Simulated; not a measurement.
# O6Ru2Nb2, a composed functional: a self-consistent calculation at fixed positions

Program: an electronic-structure code (development build), plane waves with its own PAW datasets. The cell is a known structure type with other elements put in, at an estimated volume. It was generated, and needn't be a real material.

## Input

Lengths are in Å, energies in eV and positions fractional. Keys for the starting density, mixing and convergence are left out.

```yaml
crystal:
  lattice:
    - [4.800119, 0.0, 0.0]
    - [0.0, 8.45657, 0.0]
    - [0.0, 0.0, 2.9433]
  atoms:
    - { symbol: O, position: [0.2836, 0.083, 0.5] }
    - { symbol: O, position: [0.7164, 0.917, 0.5] }
    - { symbol: O, position: [0.2836, 0.417, 0.5] }
    - { symbol: O, position: [0.7164, 0.583, 0.5] }
    - { symbol: Ru, position: [0.0744, 0.25, 0.5] }
    - { symbol: Ru, position: [0.9256, 0.75, 0.5] }
    - { symbol: O, position: [0.864, 0.25, 0.0] }
    - { symbol: O, position: [0.136, 0.75, 0.0] }
    - { symbol: Nb, position: [0.5, 0.0, 0.0] }
    - { symbol: Nb, position: [0.5, 0.5, 0.0] }
kpoints:
  mp_grid: { grid: [4, 2, 6], shift: [0.0, 0.0, 0.0] }
magnetization:
  spin_polarized: false
scf:
  occupations: { method: cold, width: 0.2275 }
  lower_state_search: "off"
hamiltonian:
  pseudopotentials: { kind: paw }
  xc: { exchange: { rpw86: 0.2, slater: 0.8 }, correlation: pbe }
basis:
  ecutwfc: 420
```

## Result

- Free energy: -23682.0579 eV per cell, -2368.2058 eV per atom (its zero depends on the PAW datasets)
- Energy extrapolated to zero smearing: -23682.0486 eV per cell
- Valence electrons: 94
- k-points at the start of the run: 24
- Spin: not polarised

Electrons near each atom are the smooth valence density's integral over a sphere (radii in Å: O 0.95, Ru 1.40, Nb 1.40). The spheres may overlap, only waves up to 11 Å⁻¹ are summed, and the values aren't ionic charges.

| Atom | Electrons |
|---|---|
| O 1 | 6.00 |
| O 2 | 6.00 |
| O 3 | 6.00 |
| O 4 | 6.00 |
| Ru 5 | 17.23 |
| Ru 6 | 17.23 |
| O 7 | 5.83 |
| O 8 | 5.83 |
| Nb 9 | 12.20 |
| Nb 10 | 12.20 |

Long-wave Fourier components of the smooth valence density, as its integral over the cell times exp(-iG·r), in electrons:

| h k l | d, Å | Re | Im |
|---|---|---|---|
| 1 0 0 | 4.800 | 5.87 | 0.00 |
| 0 2 0 | 4.228 | -6.06 | 0.00 |
| 1 1 0 | 4.175 | -13.1 | 0.00 |
| 1 -1 0 | 4.175 | 13.1 | 0.00 |
| 1 2 0 | 3.173 | -40.1 | 0.00 |
| 1 -2 0 | 3.173 | -40.1 | 0.00 |
| 0 0 1 | 2.943 | -14.3 | 0.00 |
| 1 0 1 | 2.509 | -16.8 | 0.00 |
| 1 0 -1 | 2.509 | -16.8 | 0.00 |
| 1 3 0 | 2.431 | -13.5 | 0.00 |
| 1 -3 0 | 2.431 | 13.5 | 0.00 |
| 0 2 1 | 2.416 | 10.5 | 0.00 |
| 0 2 -1 | 2.416 | 10.5 | 0.00 |
| 1 1 1 | 2.405 | 19.5 | 0.00 |

This state isn't known to be the ground state.
